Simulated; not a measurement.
# Be2Y2F8Ge, LDA: a self-consistent calculation at fixed positions

Program: an electronic-structure code (development build), plane waves with its own PAW datasets. The cell is a known structure type with other elements put in, at an estimated volume. It was generated, and needn't be a real material.

## Input

Lengths are in Å, energies in eV and positions fractional. Keys for the starting density, mixing and convergence are left out.

```yaml
crystal:
  lattice:
    - [5.128676, 0.0, 0.0]
    - [-2.564338, 4.441565, 0.0]
    - [-2.564338, 1.480519, 6.424553]
  atoms:
    - { symbol: Be, position: [0.407, 0.593, 0.221] }
    - { symbol: Be, position: [0.593, 0.407, 0.779] }
    - { symbol: "Y", position: [0.206, 0.794, 0.618] }
    - { symbol: "Y", position: [0.794, 0.206, 0.382] }
    - { symbol: F, position: [0.33, 0.67, 0.99] }
    - { symbol: F, position: [0.67, 0.33, 0.01] }
    - { symbol: Ge, position: [0.0, 0.0, 0.0] }
    - { symbol: F, position: [0.277, 0.723, 0.293] }
    - { symbol: F, position: [0.277, 0.261, 0.293] }
    - { symbol: F, position: [0.739, 0.723, 0.293] }
    - { symbol: F, position: [0.723, 0.277, 0.707] }
    - { symbol: F, position: [0.261, 0.277, 0.707] }
    - { symbol: F, position: [0.723, 0.739, 0.707] }
kpoints:
  mp_grid: { grid: [4, 4, 3], shift: [0.5, 0.5, 0.5] }
magnetization:
  spin_polarized: false
scf:
  occupations: { method: fermi_dirac }
  lower_state_search: "off"
hamiltonian:
  pseudopotentials: { kind: paw }
  xc: lda
basis:
  ecutwfc: 420
```

## Result

- Free energy: -18242.8952 eV per cell, -1403.2996 eV per atom (its zero depends on the PAW datasets)
- Energy extrapolated to zero smearing: -18242.7737 eV per cell
- Valence electrons: 96
- k-points at the start of the run: 16
- Spin: not polarised

Electrons near each atom are the smooth valence density's integral over a sphere (radii in Å: Be 1.31, Y 1.40, F 0.96, Ge 1.40). The spheres may overlap, only waves up to 11 Å⁻¹ are summed, and the values aren't ionic charges.

| Atom | Electrons |
|---|---|
| Be 1 | 8.18 |
| Be 2 | 8.18 |
| Y 3 | 8.95 |
| Y 4 | 8.95 |
| F 5 | 6.77 |
| F 6 | 6.77 |
| Ge 7 | 12.48 |
| F 8 | 6.79 |
| F 9 | 6.79 |
| F 10 | 6.79 |
| F 11 | 6.79 |
| F 12 | 6.79 |
| F 13 | 6.79 |

Long-wave Fourier components of the smooth valence density, as its integral over the cell times exp(-iG·r), in electrons:

| h k l | d, Å | Re | Im |
|---|---|---|---|
| 0 0 1 | 6.425 | 2.68 | 0.00 |
| 1 0 0 | 4.328 | 2.55 | 0.00 |
| 1 -1 -1 | 4.328 | 2.55 | 0.00 |
| 0 1 0 | 4.328 | 2.55 | 0.00 |
| 0 1 1 | 4.034 | 6.08 | 0.00 |
| 1 0 -1 | 4.034 | 6.08 | 0.00 |
| 1 -1 0 | 4.034 | 6.08 | 0.00 |
| 1 0 1 | 3.266 | 0.10 | 0.00 |
| 1 -1 -2 | 3.266 | 0.10 | 0.00 |
| 0 1 -1 | 3.266 | 0.10 | 0.00 |
| 0 0 2 | 3.212 | -7.44 | 0.00 |
| 0 1 2 | 2.911 | 12.7 | 0.00 |
| 1 0 -2 | 2.911 | 12.7 | 0.00 |
| 1 -1 1 | 2.911 | 12.7 | 0.00 |

This state isn't known to be the ground state.
